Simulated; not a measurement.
# Ba, PBE: a self-consistent calculation at fixed positions

Program: an electronic-structure code (development build), plane waves with its own PAW datasets. The cell matches entry 9008528 of the Crystallography Open Database, at 1.020 times its volume per atom.

## Input

Lengths are in Å, energies in eV and positions fractional. Keys for the starting density, mixing and convergence are left out.

```yaml
crystal:
  lattice:
    - [-2.51680728, 2.51680728, 2.51680728]
    - [2.51680728, -2.51680728, 2.51680728]
    - [2.51680728, 2.51680728, -2.51680728]
  atoms:
    - { symbol: Ba, position: [0.0, 0.0, 0.0] }
kpoints:
  mp_grid: { grid: [5, 5, 5], shift: [0.5, 0.5, 0.5] }
magnetization:
  spin_polarized: false
scf:
  occupations: { method: fermi_dirac, width: 0.1436 }
hamiltonian:
  pseudopotentials: { kind: paw }
  xc: pbe
basis:
  ecutwfc: 420
```

## Result

- Free energy: -5949.5836 eV per cell, -5949.5836 eV per atom (its zero depends on the PAW datasets)
- Energy extrapolated to zero smearing: -5949.5304 eV per cell
- Valence electrons: 10
- k-points at the start of the run: 10
- Spin: not polarised

Electrons near each atom are the smooth valence density's integral over a sphere (radii in Å: Ba 1.40). The spheres may overlap, only waves up to 11 Å⁻¹ are summed, and the values aren't ionic charges.

| Atom | Electrons |
|---|---|
| Ba 1 | 7.32 |

Long-wave Fourier components of the smooth valence density, as its integral over the cell times exp(-iG·r), in electrons:

| h k l | d, Å | Re | Im |
|---|---|---|---|
| 0 0 1 | 3.559 | 4.40 | 0.00 |
| 0 1 0 | 3.559 | 4.40 | 0.00 |
| 0 1 -1 | 3.559 | 4.40 | 0.00 |
| 1 0 0 | 3.559 | 4.40 | 0.00 |
| 1 0 -1 | 3.559 | 4.40 | 0.00 |
| 1 -1 0 | 3.559 | 4.40 | 0.00 |
| 1 1 -1 | 2.517 | 2.41 | 0.00 |
| 1 -1 1 | 2.517 | 2.41 | 0.00 |
| 1 -1 -1 | 2.517 | 2.41 | 0.00 |
| 0 1 1 | 2.055 | 1.13 | 0.00 |
| 0 1 -2 | 2.055 | 1.13 | 0.00 |
| 0 2 -1 | 2.055 | 1.13 | 0.00 |
| 1 0 1 | 2.055 | 1.13 | 0.00 |
| 1 0 -2 | 2.055 | 1.13 | 0.00 |

This state isn't known to be the ground state.
